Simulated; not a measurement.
# Te4Al2Cd, RPBE: a self-consistent calculation at fixed positions

Program: an electronic-structure code (development build), plane waves with its own PAW datasets. The cell is a known structure type with other elements put in, then strained and with its atoms displaced. It was generated, and needn't be a real material.

## Input

Lengths are in Å, energies in eV and positions fractional. Keys for the starting density, mixing and convergence are left out.

```yaml
crystal:
  lattice:
    - [-0.162178, 6.159916, -0.077157]
    - [5.819731, -0.162178, -0.007818]
    - [2.836041, 3.070561, -5.6202]
  atoms:
    - { symbol: Te, position: [0.393656, 0.388825, 0.750064] }
    - { symbol: Te, position: [0.572043, 0.121921, 0.303683] }
    - { symbol: Te, position: [0.872311, 0.865843, 0.737125] }
    - { symbol: Te, position: [0.153561, 0.594865, 0.254888] }
    - { symbol: Al, position: [0.741313, 0.253116, 0.495153] }
    - { symbol: Al, position: [0.491988, 0.507877, 0.002594] }
    - { symbol: Cd, position: [0.986921, 0.993254, 0.008786] }
kpoints:
  mp_grid: { grid: [4, 4, 3], shift: [0.0, 0.0, 0.0] }
magnetization:
  spin_polarized: false
scf:
  occupations: { method: methfessel_paxton, width: 0.1966 }
  lower_state_search: "off"
hamiltonian:
  pseudopotentials: { kind: paw }
  xc: rpbe
basis:
  ecutwfc: 420
```

## Result

- Free energy: -37299.9165 eV per cell, -5328.5595 eV per atom (its zero depends on the PAW datasets)
- Energy extrapolated to zero smearing: -37299.9165 eV per cell
- Valence electrons: 90
- k-points at the start of the run: 26
- Spin: not polarised

Electrons near each atom are the smooth valence density's integral over a sphere (radii in Å: Te 1.40, Al 1.40, Cd 1.40). The spheres may overlap, only waves up to 11 Å⁻¹ are summed, and the values aren't ionic charges.

| Atom | Electrons |
|---|---|
| Te 1 | 14.38 |
| Te 2 | 14.34 |
| Te 3 | 14.34 |
| Te 4 | 14.40 |
| Al 5 | 2.46 |
| Al 6 | 2.63 |
| Cd 7 | 18.85 |

Long-wave Fourier components of the smooth valence density, as the integral over the cell of the density times exp(-iG·r), in electrons:

| h k l | d, Å | Re | Im |
|---|---|---|---|
| 0 0 1 | 5.576 | 11.5 | -0.33 |
| 1 0 1 | 5.446 | 12.0 | -1.20 |
| 1 0 0 | 5.329 | 9.84 | -0.76 |
| 0 1 1 | 5.163 | 9.40 | 4.09 |
| 0 1 0 | 5.147 | 12.7 | -1.18 |
| 1 -1 0 | 4.344 | 17.5 | 0.48 |
| 1 1 1 | 4.115 | 16.1 | 1.47 |
| 1 -1 1 | 3.453 | 20.5 | 41.4 |
| 1 -1 -1 | 3.402 | 17.3 | -37.5 |
| 1 1 2 | 3.343 | 12.3 | -39.9 |
| 1 1 0 | 3.281 | 13.2 | 41.6 |
| 1 0 2 | 3.218 | 14.6 | -2.41 |
| 1 0 -1 | 3.146 | 20.3 | -2.19 |
| 0 1 2 | 3.137 | 22.0 | 0.42 |

This state isn't known to be the ground state.
